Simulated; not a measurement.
# B2Ag2Gd, PBE: a self-consistent calculation at fixed positions

Program: an electronic-structure code (development build), plane waves with its own PAW datasets. The cell is a known structure type with other elements put in, then strained and with its atoms displaced. It was generated, and needn't be a real material.

## Input

Lengths are in Å, energies in eV and positions fractional. Keys for the starting density, mixing and convergence are left out.

```yaml
crystal:
  lattice:
    - [-0.000996, 3.963428, 0.036768]
    - [3.929715, -0.000996, 0.021821]
    - [1.936212, 1.933788, -5.000778]
  atoms:
    - { symbol: B, position: [0.388478, 0.428431, 0.242292] }
    - { symbol: B, position: [0.593572, 0.626161, 0.767157] }
    - { symbol: Ag, position: [0.753565, 0.215395, 0.48662] }
    - { symbol: Ag, position: [0.279628, 0.745358, 0.506056] }
    - { symbol: Gd, position: [0.022807, 0.093327, 0.986619] }
kpoints:
  mp_grid: { grid: [5, 5, 4], shift: [0.0, 0.0, 0.0] }
magnetization:
  spin_polarized: false
scf:
  occupations: { method: methfessel_paxton, width: 0.0881 }
  lower_state_search: "off"
hamiltonian:
  pseudopotentials: { kind: paw }
  xc: pbe
basis:
  ecutwfc: 420
```

## Result

- Free energy: -24815.5100 eV per cell, -4963.1020 eV per atom (its zero depends on the PAW datasets)
- Energy extrapolated to zero smearing: -24815.5147 eV per cell
- Valence electrons: 62
- k-points at the start of the run: 51
- Spin: not polarised

Electrons near each atom are the smooth valence density's integral over a sphere (radii in Å: B 1.15, Ag 1.40, Gd 1.40). The spheres may overlap, only waves up to 11 Å⁻¹ are summed, and the values aren't ionic charges.

| Atom | Electrons |
|---|---|
| B 1 | 2.50 |
| B 2 | 2.53 |
| Ag 3 | 18.38 |
| Ag 4 | 18.43 |
| Gd 5 | 15.82 |

Long-wave Fourier components of the smooth valence density, as its integral over the cell times exp(-iG·r), in electrons:

| h k l | d, Å | Re | Im |
|---|---|---|---|
| 0 0 1 | 5.029 | -17.6 | 0.46 |
| 1 0 0 | 3.711 | 6.96 | -1.68 |
| 0 1 0 | 3.674 | 9.98 | -5.99 |
| 1 0 1 | 3.664 | 13.9 | -1.14 |
| 0 1 1 | 3.646 | 4.07 | -6.11 |
| 1 -1 0 | 2.791 | -12.1 | 10.1 |
| 1 1 1 | 2.789 | -13.0 | -7.22 |
| 1 0 -1 | 2.584 | 10.4 | -2.02 |
| 0 1 -1 | 2.565 | 7.33 | -5.86 |
| 0 1 2 | 2.537 | 14.1 | -3.19 |
| 1 0 2 | 2.536 | 5.81 | 0.49 |
| 0 0 2 | 2.515 | 28.3 | 2.60 |
| 1 1 0 | 2.461 | 27.9 | -5.39 |
| 1 -1 -1 | 2.446 | 28.5 | -2.23 |

This state isn't known to be the ground state.
